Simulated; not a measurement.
# Se8Rb2Cu4Ta2, a composed functional: a self-consistent calculation at fixed positions

Program: an electronic-structure code (development build), plane waves with its own PAW datasets. The cell is a slab in vacuum. It was generated, and needn't be a real material.

## Input

Lengths are in Å, energies in eV and positions fractional. Keys for the starting density, mixing and convergence are left out.

```yaml
crystal:
  lattice:
    - [10.059532, 0.0, 0.0]
    - [1.661685, 9.568292, 0.0]
    - [0.0, 0.0, 20.95536315]
  atoms:
    - { symbol: Se, position: [0.67805, 0.999447, 0.54609441] }
    - { symbol: Se, position: [0.519735, 0.532436, 0.57493147] }
    - { symbol: Rb, position: [0.411715, 0.896854, 0.46971938] }
    - { symbol: Rb, position: [0.66107, 0.301598, 0.44163674] }
    - { symbol: Cu, position: [0.062634, 0.195021, 0.51583079] }
    - { symbol: Cu, position: [0.991251, 0.506709, 0.40562409] }
    - { symbol: Cu, position: [0.82794, 0.921893, 0.47595142] }
    - { symbol: Cu, position: [0.289308, 0.465335, 0.54168483] }
    - { symbol: Ta, position: [0.867458, 0.037463, 0.59437592] }
    - { symbol: Ta, position: [0.252518, 0.314448, 0.42836516] }
    - { symbol: Se, position: [0.860731, 0.316247, 0.58595269] }
    - { symbol: Se, position: [0.836323, 0.644447, 0.47379562] }
    - { symbol: Se, position: [0.290979, 0.250043, 0.53946916] }
    - { symbol: Se, position: [0.24221, 0.581667, 0.42877537] }
    - { symbol: Se, position: [0.048354, 0.943875, 0.51456411] }
    - { symbol: Se, position: [0.027222, 0.269955, 0.40612953] }
kpoints:
  mp_grid: { grid: [2, 2, 1], shift: [0.5, 0.0, 0.0] }
magnetization:
  spin_polarized: false
scf:
  occupations: { method: gaussian, width: 0.0114 }
  lower_state_search: "off"
hamiltonian:
  pseudopotentials: { kind: paw }
  xc: { exchange: { rpbe: 0.35, b88: 0.65 }, correlation: pbe }
efield:
  axis: 3
  dipole_correction: true
basis:
  ecutwfc: 420
```

## Result

- Free energy: -96834.1281 eV per cell, -6052.1330 eV per atom (its zero depends on the PAW datasets)
- Energy extrapolated to zero smearing: -96834.1280 eV per cell
- Valence electrons: 248
- k-points at the start of the run: 2
- Spin: not polarised

Electrons near each atom are the smooth valence density's integral over a sphere (radii in Å: Se 1.40, Rb 1.40, Cu 1.40, Ta 1.40). The spheres may overlap, only waves up to 11 Å⁻¹ are summed, and the values aren't ionic charges.

| Atom | Electrons |
|---|---|
| Se 1 | 15.44 |
| Se 2 | 14.72 |
| Rb 3 | 7.44 |
| Rb 4 | 7.46 |
| Cu 5 | 18.50 |
| Cu 6 | 18.47 |
| Cu 7 | 18.64 |
| Cu 8 | 18.63 |
| Ta 9 | 11.17 |
| Ta 10 | 11.13 |
| Se 11 | 14.82 |
| Se 12 | 14.84 |
| Se 13 | 15.37 |
| Se 14 | 14.92 |
| Se 15 | 15.08 |
| Se 16 | 15.22 |

Long-wave Fourier components of the smooth valence density, as its integral over the cell times exp(-iG·r), in electrons:

| h k l | d, Å | Re | Im |
|---|---|---|---|
| 0 0 1 | 20.955 | -228 | -2.83 |
| 0 0 2 | 10.478 | 173 | 3.02 |
| 1 0 0 | 9.911 | 58.7 | -4.89 |
| 0 1 0 | 9.568 | -20.0 | -44.8 |
| 1 0 1 | 8.960 | -64.9 | -12.0 |
| 1 0 -1 | 8.960 | -39.5 | 22.8 |
| 0 1 1 | 8.704 | 19.5 | 54.3 |
| 0 1 -1 | 8.704 | 8.70 | 22.9 |
| 1 1 0 | 7.561 | -12.6 | 20.3 |
| 1 0 2 | 7.200 | 54.5 | 22.7 |
| 1 0 -2 | 7.200 | 16.5 | -35.6 |
| 1 1 1 | 7.112 | 11.5 | 4.39 |
| 1 1 -1 | 7.112 | 12.6 | -46.2 |
| 0 1 2 | 7.066 | -9.92 | -48.0 |

This state isn't known to be the ground state.
